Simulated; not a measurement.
# C4Cr2Cs2, PBE with spin-orbit coupling: a self-consistent calculation at fixed positions

Program: an electronic-structure code (development build), plane waves with its own PAW datasets. The cell is a known structure type with other elements put in, at an estimated volume. It was generated, and needn't be a real material.

## Input

Lengths are in Å, energies in eV and positions fractional. Keys for the starting density, mixing and convergence are left out.

```yaml
crystal:
  lattice:
    - [4.265496, 4.265496, 0.0]
    - [0.0, 4.265496, 4.702257]
    - [4.265496, 0.0, 4.702257]
  atoms:
    - { symbol: C, position: [0.311, 0.689, 0.689] }
    - { symbol: C, position: [0.811, 0.189, 0.189] }
    - { symbol: C, position: [0.189, 0.811, 0.811] }
    - { symbol: C, position: [0.689, 0.311, 0.311] }
    - { symbol: Cr, position: [0.0, 0.0, 0.0], spin: 3, spin_axis: [0.67187, 0.0, 0.74067] }
    - { symbol: Cr, position: [0.5, 0.5, 0.5], spin: -3, spin_axis: [0.67187, 0.0, 0.74067] }
    - { symbol: Cs, position: [0.25, 0.25, 0.25] }
    - { symbol: Cs, position: [0.75, 0.75, 0.75] }
kpoints:
  mp_grid: { grid: [4, 4, 4], shift: [0.0, 0.5, 0.5] }
magnetization:
  noncollinear: true
  spin_orbit: true
scf:
  occupations: { method: fermi_dirac }
hamiltonian:
  pseudopotentials: { kind: paw_fr }
  xc: pbe
basis:
  ecutwfc: 420
```

## Result

- Free energy: -19099.7903 eV per cell, -2387.4738 eV per atom (its zero depends on the PAW datasets)
- Energy extrapolated to zero smearing: -19099.7829 eV per cell
- Valence electrons: 62
- k-points at the start of the run: 20
- Spin: spinor wavefunctions
- Total spin moment of the cell: about (0.0, 0.0, 0.0) μB

Electrons near each atom are the smooth valence density's integral over a sphere (radii in Å: C 1.06, Cr 1.40, Cs 1.40). The spheres may overlap, only waves up to 11 Å⁻¹ are summed, and the values aren't ionic charges. The spin moments are the program's own, under a smooth weight round each atom that overlaps its neighbours', so an atom can show some of a neighbour's spin and they needn't add up to the total.

| Atom | Electrons | Spin moment (x, y, z), μB |
|---|---|---|
| C 1 | 4.80 | -0.02, 0.00, -0.17 |
| C 2 | 4.80 | 0.02, 0.00, 0.17 |
| C 3 | 4.80 | 0.02, 0.00, 0.17 |
| C 4 | 4.80 | -0.02, 0.00, -0.17 |
| Cr 5 | 13.99 | 0.27, 0.00, 3.03 |
| Cr 6 | 13.99 | -0.27, 0.00, -3.03 |
| Cs 7 | 6.75 | 0.00, 0.00, 0.00 |
| Cs 8 | 6.75 | 0.00, 0.00, 0.00 |

Long-wave Fourier components of the smooth valence density, as its integral over the cell times exp(-iG·r), in electrons:

| h k l | d, Å | Re | Im |
|---|---|---|---|
| 0 1 1 | 4.702 | 2.39 | 0.00 |
| 1 0 1 | 4.266 | 25.2 | 0.00 |
| 1 1 0 | 4.266 | 25.2 | 0.00 |
| 1 0 -1 | 3.159 | 18.7 | 0.00 |
| 1 1 2 | 3.159 | 18.7 | 0.00 |
| 1 2 1 | 3.159 | 18.7 | 0.00 |
| 1 -1 0 | 3.159 | 18.7 | 0.00 |
| 0 1 -1 | 3.016 | 34.9 | 0.00 |
| 2 1 1 | 3.016 | 34.9 | 0.00 |
| 0 0 2 | 2.539 | 7.13 | 0.00 |
| 0 2 0 | 2.539 | 7.13 | 0.00 |
| 2 0 0 | 2.539 | 7.13 | 0.00 |
| 2 2 2 | 2.539 | 7.13 | 0.00 |
| 0 2 2 | 2.351 | 18.3 | 0.00 |

This state isn't known to be the ground state.
